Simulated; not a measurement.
# Ga4SmGd, a composed functional: a self-consistent calculation at fixed positions

Program: an electronic-structure code (development build), plane waves with its own PAW datasets. The cell is a known structure type with other elements put in, at an estimated volume. It was generated, and needn't be a real material.

## Input

Lengths are in Å, energies in eV and positions fractional. Keys for the starting density, mixing and convergence are left out.

```yaml
crystal:
  lattice:
    - [4.578999, 0.0, 0.0]
    - [-2.2895, 3.965531, 0.0]
    - [0.0, 0.0, 7.288976]
  atoms:
    - { symbol: Ga, position: [0.6667, 0.3333, 0.22249] }
    - { symbol: Ga, position: [0.6666, 0.3333, 0.77751] }
    - { symbol: Ga, position: [0.3333, 0.6667, 0.30839] }
    - { symbol: Ga, position: [0.3334, 0.6667, 0.69161] }
    - { symbol: Sm, position: [0.0, 0.0, 0.0] }
    - { symbol: Gd, position: [0.0, 0.0, 0.5] }
kpoints:
  mp_grid: { grid: [5, 5, 3], shift: [0.0, 0.0, 0.0] }
magnetization:
  spin_polarized: false
scf:
  occupations: { method: fermi_dirac }
  lower_state_search: "off"
hamiltonian:
  pseudopotentials: { kind: paw }
  xc:
    exchange: { pbe: { weight: 1.0, kappa: 0.973, mu: 0.1282 } }
    correlation: lyp
basis:
  ecutwfc: 420
```

## Result

- Free energy: -32302.0893 eV per cell, -5383.6815 eV per atom (its zero depends on the PAW datasets)
- Energy extrapolated to zero smearing: -32301.2433 eV per cell
- Valence electrons: 86
- k-points at the start of the run: 24
- Spin: not polarised

Electrons near each atom are the smooth valence density's integral over a sphere (radii in Å: Ga 1.40, Sm 1.40, Gd 1.40). The spheres may overlap, only waves up to 11 Å⁻¹ are summed, and the values aren't ionic charges.

| Atom | Electrons |
|---|---|
| Ga 1 | 12.04 |
| Ga 2 | 12.04 |
| Ga 3 | 12.08 |
| Ga 4 | 12.08 |
| Sm 5 | 13.70 |
| Gd 6 | 15.95 |

Long-wave Fourier components of the smooth valence density, as its integral over the cell times exp(-iG·r), in electrons:

| h k l | d, Å | Re | Im |
|---|---|---|---|
| 0 0 1 | 7.289 | -6.53 | 0.00 |
| 0 1 0 | 3.966 | 2.93 | -0.02 |
| 1 0 0 | 3.966 | 2.92 | 0.02 |
| 1 -1 0 | 3.966 | 2.92 | -0.02 |
| 0 0 2 | 3.644 | -11.4 | 0.00 |
| 0 1 1 | 3.483 | -0.12 | -9.09 |
| 0 1 -1 | 3.483 | -0.12 | -9.09 |
| 1 0 1 | 3.483 | -0.12 | 9.08 |
| 1 0 -1 | 3.483 | -0.12 | 9.10 |
| 1 -1 1 | 3.483 | -0.12 | -9.08 |
| 1 -1 -1 | 3.483 | -0.12 | -9.10 |
| 0 1 2 | 2.683 | 31.5 | 2.90 |
| 0 1 -2 | 2.683 | 31.5 | 2.90 |
| 1 0 2 | 2.683 | 31.5 | -2.90 |

This state isn't known to be the ground state.
